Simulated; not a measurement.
# Pr2P2Cl2, PBE with spin-orbit coupling: a self-consistent calculation at fixed positions

Program: an electronic-structure code (development build), plane waves with its own PAW datasets. The cell is a known structure type with other elements put in, then strained and with its atoms displaced. It was generated, and needn't be a real material.

## Input

Lengths are in Å, energies in eV and positions fractional. Keys for the starting density, mixing and convergence are left out.

```yaml
crystal:
  lattice:
    - [4.270837, -0.002025, -0.01049]
    - [-0.002025, 4.275592, 0.015991]
    - [-0.017634, 0.026883, 7.232602]
  atoms:
    - { symbol: Pr, position: [0.990941, 0.494242, 0.18607], spin: 2, spin_axis: [-0.00244, 0.00372, 0.99999] }
    - { symbol: Pr, position: [0.493251, 0.984068, 0.819213], spin: -2, spin_axis: [-0.00244, 0.00372, 0.99999] }
    - { symbol: P, position: [0.022511, 0.984926, 0.998122] }
    - { symbol: P, position: [0.491951, 0.492452, 0.003252] }
    - { symbol: Cl, position: [0.003862, 0.492434, 0.649127] }
    - { symbol: Cl, position: [0.502616, 0.008882, 0.37089] }
kpoints:
  mp_grid: { grid: [4, 4, 3], shift: [0.0, 0.0, 0.0] }
magnetization:
  noncollinear: true
  spin_orbit: true
scf:
  occupations: { method: fermi_dirac }
hamiltonian:
  pseudopotentials: { kind: paw_fr }
  xc: pbe
basis:
  ecutwfc: 420
```

## Result

- Free energy: -17558.9455 eV per cell, -2926.4909 eV per atom (its zero depends on the PAW datasets)
- Energy extrapolated to zero smearing: -17558.7829 eV per cell
- Valence electrons: 50
- k-points at the start of the run: 48
- Spin: spinor wavefunctions
- Total spin moment of the cell: about (0.0, 0.0, 0.1) μB

Electrons near each atom are the smooth valence density's integral over a sphere (radii in Å: Pr 1.40, P 1.39, Cl 1.28). The spheres may overlap, only waves up to 11 Å⁻¹ are summed, and the values aren't ionic charges. The spin moments are the program's own, under a smooth weight round each atom that overlaps its neighbours', so an atom can show some of a neighbour's spin and they needn't add up to the total.

| Atom | Electrons | Spin moment (x, y, z), μB |
|---|---|---|
| Pr 1 | 10.75 | -0.40, 0.87, 1.02 |
| Pr 2 | 10.79 | 0.41, -0.83, -0.97 |
| P 3 | 5.06 | 0.00, 0.00, 0.00 |
| P 4 | 5.04 | 0.00, 0.00, 0.00 |
| Cl 5 | 6.19 | 0.00, 0.00, 0.00 |
| Cl 6 | 6.18 | 0.00, 0.00, 0.00 |

Long-wave Fourier components of the smooth valence density, as its integral over the cell times exp(-iG·r), in electrons:

| h k l | d, Å | Re | Im |
|---|---|---|---|
| 0 0 1 | 7.232 | 9.47 | 0.32 |
| 0 1 0 | 4.276 | -0.04 | 0.17 |
| 1 0 0 | 4.271 | -0.05 | -0.51 |
| 0 1 1 | 3.693 | -1.15 | 6.95 |
| 1 0 -1 | 3.685 | -0.62 | 5.66 |
| 1 0 1 | 3.670 | 0.99 | -6.54 |
| 0 1 -1 | 3.668 | 0.67 | -5.60 |
| 0 0 2 | 3.616 | -5.60 | 0.45 |
| 1 -1 0 | 3.023 | -14.7 | -0.13 |
| 1 1 0 | 3.020 | -14.6 | -1.08 |
| 1 -1 -1 | 2.798 | 3.65 | -0.16 |
| 1 1 1 | 2.789 | 3.54 | -0.72 |
| 1 1 -1 | 2.785 | 2.59 | -0.37 |
| 1 -1 1 | 2.780 | 2.37 | -0.54 |

This state isn't known to be the ground state. An open f shell has many self-consistent states, and a run often ends in a higher one.
